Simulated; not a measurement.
# Sr2Ni2O4, a composed functional: a self-consistent calculation at fixed positions

Program: an electronic-structure code (development build), plane waves with its own PAW datasets. The cell is disordered. It was generated, and needn't be a real material.

## Input

Lengths are in Å, energies in eV and positions fractional. Keys for the starting density, mixing and convergence are left out.

```yaml
crystal:
  lattice:
    - [4.207247, -1.065579, 0.706868]
    - [-0.322175, 4.766963, 0.027291]
    - [-1.198401, 0.145045, 5.635292]
  atoms:
    - { symbol: Sr, position: [0.198679, 0.320324, 0.683032] }
    - { symbol: Sr, position: [0.881813, 0.710883, 0.322293] }
    - { symbol: Ni, position: [0.516479, 0.103228, 0.348056] }
    - { symbol: Ni, position: [0.38559, 0.783858, 0.007904] }
    - { symbol: O, position: [0.660336, 0.185142, 0.87411] }
    - { symbol: O, position: [0.890533, 0.25704, 0.124823] }
    - { symbol: O, position: [0.449751, 0.377108, 0.079481] }
    - { symbol: O, position: [0.71368, 0.88878, 0.74409] }
kpoints:
  mp_grid: { grid: [4, 4, 3], shift: [0.0, 0.0, 0.0] }
magnetization:
  spin_polarized: false
scf:
  occupations: { method: fermi_dirac }
  lower_state_search: "off"
hamiltonian:
  pseudopotentials: { kind: paw }
  xc: { exchange: { b88: 0.8, pbe: 0.2 }, correlation: vwn5 }
basis:
  ecutwfc: 420
```

## Result

- Free energy: -21247.4599 eV per cell, -2655.9325 eV per atom (its zero depends on the PAW datasets)
- Energy extrapolated to zero smearing: -21247.3591 eV per cell
- Valence electrons: 80
- k-points at the start of the run: 26
- Spin: not polarised

Electrons near each atom are the smooth valence density's integral over a sphere (radii in Å: Sr 1.40, Ni 1.38, O 0.95). The spheres may overlap, only waves up to 11 Å⁻¹ are summed, and the values aren't ionic charges.

| Atom | Electrons |
|---|---|
| Sr 1 | 8.15 |
| Sr 2 | 8.19 |
| Ni 3 | 17.67 |
| Ni 4 | 17.62 |
| O 5 | 5.52 |
| O 6 | 5.53 |
| O 7 | 5.58 |
| O 8 | 5.54 |

Long-wave Fourier components of the smooth valence density, as its integral over the cell times exp(-iG·r), in electrons:

| h k l | d, Å | Re | Im |
|---|---|---|---|
| 0 0 1 | 5.754 | 13.0 | -11.4 |
| 0 1 0 | 4.547 | 13.5 | -4.04 |
| 1 0 0 | 4.184 | -25.1 | 0.66 |
| 1 -1 0 | 3.688 | -18.9 | 5.18 |
| 0 1 1 | 3.624 | -6.35 | 5.78 |
| 0 1 -1 | 3.514 | -2.20 | 13.3 |
| 1 0 -1 | 3.444 | -10.5 | -13.5 |
| 1 0 1 | 3.328 | -5.40 | 0.47 |
| 1 -1 -1 | 3.189 | 6.29 | 2.41 |
| 1 -1 1 | 3.027 | -22.4 | 23.2 |
| 0 0 2 | 2.877 | 0.95 | 7.45 |
| 1 1 0 | 2.698 | -7.23 | 6.19 |
| 0 1 2 | 2.467 | -2.86 | 23.6 |
| 1 1 -1 | 2.447 | 15.9 | -16.2 |

This state isn't known to be the ground state.
